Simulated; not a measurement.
# Nb2Zr2Te2, PBE with spin-orbit coupling: a self-consistent calculation at fixed positions

Program: an electronic-structure code (development build), plane waves with its own PAW datasets. The cell is a known structure type with other elements put in, at an estimated volume. It was generated, and needn't be a real material.

## Input

Lengths are in Å, energies in eV and positions fractional. Keys for the starting density, mixing and convergence are left out.

```yaml
crystal:
  lattice:
    - [3.66628991, 0.0, 0.0]
    - [0.0, 3.66628991, 0.0]
    - [0.0, 0.0, 9.43285303]
  atoms:
    - { symbol: Nb, position: [0.0, 0.0, 0.0], spin: 1, spin_axis: [0.0, 0.0, 1.0] }
    - { symbol: Nb, position: [0.5, 0.5, 0.0], spin: 1, spin_axis: [0.0, 0.0, 1.0] }
    - { symbol: Zr, position: [0.0, 0.5, 0.225] }
    - { symbol: Zr, position: [0.5, 0.0, 0.775] }
    - { symbol: Te, position: [0.0, 0.5, 0.636] }
    - { symbol: Te, position: [0.5, 0.0, 0.364] }
kpoints:
  mp_grid: { grid: [5, 5, 2], shift: [0.5, 0.5, 0.5] }
magnetization:
  noncollinear: true
  spin_orbit: true
scf:
  occupations: { method: fermi_dirac }
hamiltonian:
  pseudopotentials: { kind: paw_fr }
  xc: pbe
basis:
  ecutwfc: 420
```

## Result

- Free energy: -31440.5328 eV per cell, -5240.0888 eV per atom (its zero depends on the PAW datasets)
- Energy extrapolated to zero smearing: -31440.4278 eV per cell
- Valence electrons: 82
- k-points at the start of the run: 6
- Spin: spinor wavefunctions, with every site's spin moment under 0.01 μB

Electrons near each atom are the smooth valence density's integral over a sphere (radii in Å: Nb 1.40, Zr 1.40, Te 1.40). The spheres may overlap, only waves up to 11 Å⁻¹ are summed, and the values aren't ionic charges.

| Atom | Electrons |
|---|---|
| Nb 1 | 11.97 |
| Nb 2 | 11.97 |
| Zr 3 | 10.31 |
| Zr 4 | 10.31 |
| Te 5 | 14.24 |
| Te 6 | 14.24 |

Long-wave Fourier components of the smooth valence density, as its integral over the cell times exp(-iG·r), in electrons:

| h k l | d, Å | Re | Im |
|---|---|---|---|
| 0 0 1 | 9.433 | 7.94 | 0.00 |
| 0 0 2 | 4.716 | -0.46 | 0.00 |
| 0 1 1 | 3.417 | 0.00 | -2.29 |
| 0 1 -1 | 3.417 | 0.00 | 2.29 |
| 1 0 1 | 3.417 | 0.00 | 2.29 |
| 1 0 -1 | 3.417 | 0.00 | -2.29 |
| 0 0 3 | 3.144 | 25.0 | 0.00 |
| 0 1 2 | 2.895 | 0.00 | 21.7 |
| 0 1 -2 | 2.895 | 0.00 | -21.7 |
| 1 0 2 | 2.895 | 0.00 | -21.7 |
| 1 0 -2 | 2.895 | 0.00 | 21.7 |
| 1 1 0 | 2.592 | -14.6 | 0.00 |
| 1 -1 0 | 2.592 | -14.6 | 0.00 |
| 1 1 1 | 2.500 | 19.6 | 0.00 |

This state isn't known to be the ground state.
